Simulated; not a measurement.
# P2K4Be, r2SCAN: a self-consistent calculation at fixed positions

Program: an electronic-structure code (development build), plane waves with its own PAW datasets. The cell matches entry 8104383 of the Crystallography Open Database, at 0.977 times its volume per atom.

## Input

Lengths are in Å, energies in eV and positions fractional. Keys for the starting density, mixing and convergence are left out.

```yaml
crystal:
  lattice:
    - [5.543941, 0.0, 0.0]
    - [-2.771971, 4.801194, 0.0]
    - [0.0, -3.200793, 8.311278]
  atoms:
    - { symbol: P, position: [0.07885, 0.1577, 0.23655] }
    - { symbol: P, position: [0.92115, 0.8423, 0.76345] }
    - { symbol: K, position: [0.37662, 0.75324, 0.12986] }
    - { symbol: K, position: [0.62338, 0.24676, 0.87014] }
    - { symbol: K, position: [0.20862, 0.41724, 0.62586] }
    - { symbol: K, position: [0.79138, 0.58276, 0.37414] }
    - { symbol: Be, position: [0.0, 0.0, 0.0] }
kpoints:
  mp_grid: { grid: [4, 4, 2], shift: [0.0, 0.5, 0.5] }
magnetization:
  spin_polarized: false
scf:
  occupations: { method: fermi_dirac, width: 0.0123 }
  lower_state_search: "off"
hamiltonian:
  pseudopotentials: { kind: paw }
  xc: r2scan
basis:
  ecutwfc: 500
```

## Result

- Free energy: -7785.2092 eV per cell, -1112.1727 eV per atom (its zero depends on the PAW datasets)
- Energy extrapolated to zero smearing: -7785.2092 eV per cell
- Valence electrons: 48
- k-points at the start of the run: 10
- Spin: not polarised

Electrons near each atom are the smooth valence density's integral over a sphere (radii in Å: P 1.39, K 1.40, Be 1.31). The spheres may overlap, only waves up to 11 Å⁻¹ are summed, and the values aren't ionic charges.

| Atom | Electrons |
|---|---|
| P 1 | 4.50 |
| P 2 | 4.50 |
| K 3 | 7.85 |
| K 4 | 7.85 |
| K 5 | 7.84 |
| K 6 | 7.84 |
| Be 7 | 2.24 |

Long-wave Fourier components of the smooth valence density, as its integral over the cell times exp(-iG·r), in electrons:

| h k l | d, Å | Re | Im |
|---|---|---|---|
| 0 0 1 | 8.311 | 2.21 | 0.00 |
| 0 1 -1 | 4.715 | 1.47 | 0.00 |
| 1 0 0 | 4.715 | 1.47 | 0.00 |
| 1 -1 0 | 4.715 | 1.47 | 0.00 |
| 1 0 -1 | 4.480 | -6.29 | 0.00 |
| 0 1 0 | 4.480 | -6.29 | 0.00 |
| 1 -1 1 | 4.480 | -6.29 | 0.00 |
| 0 0 2 | 4.156 | -6.43 | 0.00 |
| 0 1 -2 | 3.804 | -7.37 | 0.00 |
| 1 0 1 | 3.804 | -7.37 | 0.00 |
| 1 -1 -1 | 3.804 | -7.37 | 0.00 |
| 0 1 1 | 3.459 | 16.3 | 0.00 |
| 1 -1 2 | 3.459 | 16.3 | 0.00 |
| 1 0 -2 | 3.459 | 16.3 | 0.00 |

This state isn't known to be the ground state.
